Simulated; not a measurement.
# CdAg2, a composed functional: a self-consistent calculation at fixed positions

Program: an electronic-structure code (development build), plane waves with its own PAW datasets. The cell is a known structure type with other elements put in, at an estimated volume, with no exact symmetry. It was generated, and needn't be a real material.

## Input

Lengths are in Å, energies in eV and positions fractional. Keys for the starting density, mixing and convergence are left out.

```yaml
crystal:
  lattice:
    - [2.38034689, 4.11307216, 0.00309035]
    - [-2.40156037, 4.12531901, -0.00408296]
    - [0.00497409, -0.00039684, 3.30905647]
  atoms:
    - { symbol: Cd, position: [0.97925, 0.052873, 0.955114] }
    - { symbol: Ag, position: [0.333496, 0.345473, 0.512337] }
    - { symbol: Ag, position: [0.687239, 0.675962, 0.500833] }
kpoints:
  mp_grid: { grid: [4, 4, 5], shift: [0.5, 0.5, 0.0] }
magnetization:
  spin_polarized: false
scf:
  occupations: { method: methfessel_paxton, width: 0.072 }
  lower_state_search: "off"
hamiltonian:
  pseudopotentials: { kind: paw }
  xc: { exchange: r2scan, correlation: pbesol }
basis:
  ecutwfc: 500
```

## Result

- Free energy: -23501.4463 eV per cell, -7833.8154 eV per atom (its zero depends on the PAW datasets)
- Energy extrapolated to zero smearing: -23501.4460 eV per cell
- Valence electrons: 58
- k-points at the start of the run: 40
- Spin: not polarised

Electrons near each atom are the smooth valence density's integral over a sphere (radii in Å: Cd 1.40, Ag 1.40). The spheres may overlap, only waves up to 11 Å⁻¹ are summed, and the values aren't ionic charges.

| Atom | Electrons |
|---|---|
| Cd 1 | 18.59 |
| Ag 2 | 18.02 |
| Ag 3 | 18.02 |

Long-wave Fourier components of the smooth valence density, as its integral over the cell times exp(-iG·r), in electrons:

| h k l | d, Å | Re | Im |
|---|---|---|---|
| 0 1 0 | 4.145 | -0.30 | -4.18 |
| 1 0 0 | 4.127 | 2.39 | 2.95 |
| 1 1 0 | 4.119 | -0.83 | -1.00 |
| 0 0 1 | 3.309 | -13.2 | 5.12 |
| 0 1 -1 | 2.590 | 20.5 | -7.22 |
| 1 0 1 | 2.585 | 21.6 | 3.69 |
| 0 1 1 | 2.583 | 24.0 | -1.90 |
| 1 1 -1 | 2.580 | 23.4 | -6.75 |
| 1 1 1 | 2.579 | 23.3 | -1.03 |
| 1 0 -1 | 2.578 | 21.0 | -2.04 |
| 1 -1 0 | 2.391 | 30.7 | 5.05 |
| 1 2 0 | 2.387 | 29.9 | -9.80 |
| 2 1 0 | 2.376 | 31.2 | -4.81 |
| 0 2 0 | 2.072 | -0.81 | -4.84 |

This state isn't known to be the ground state.
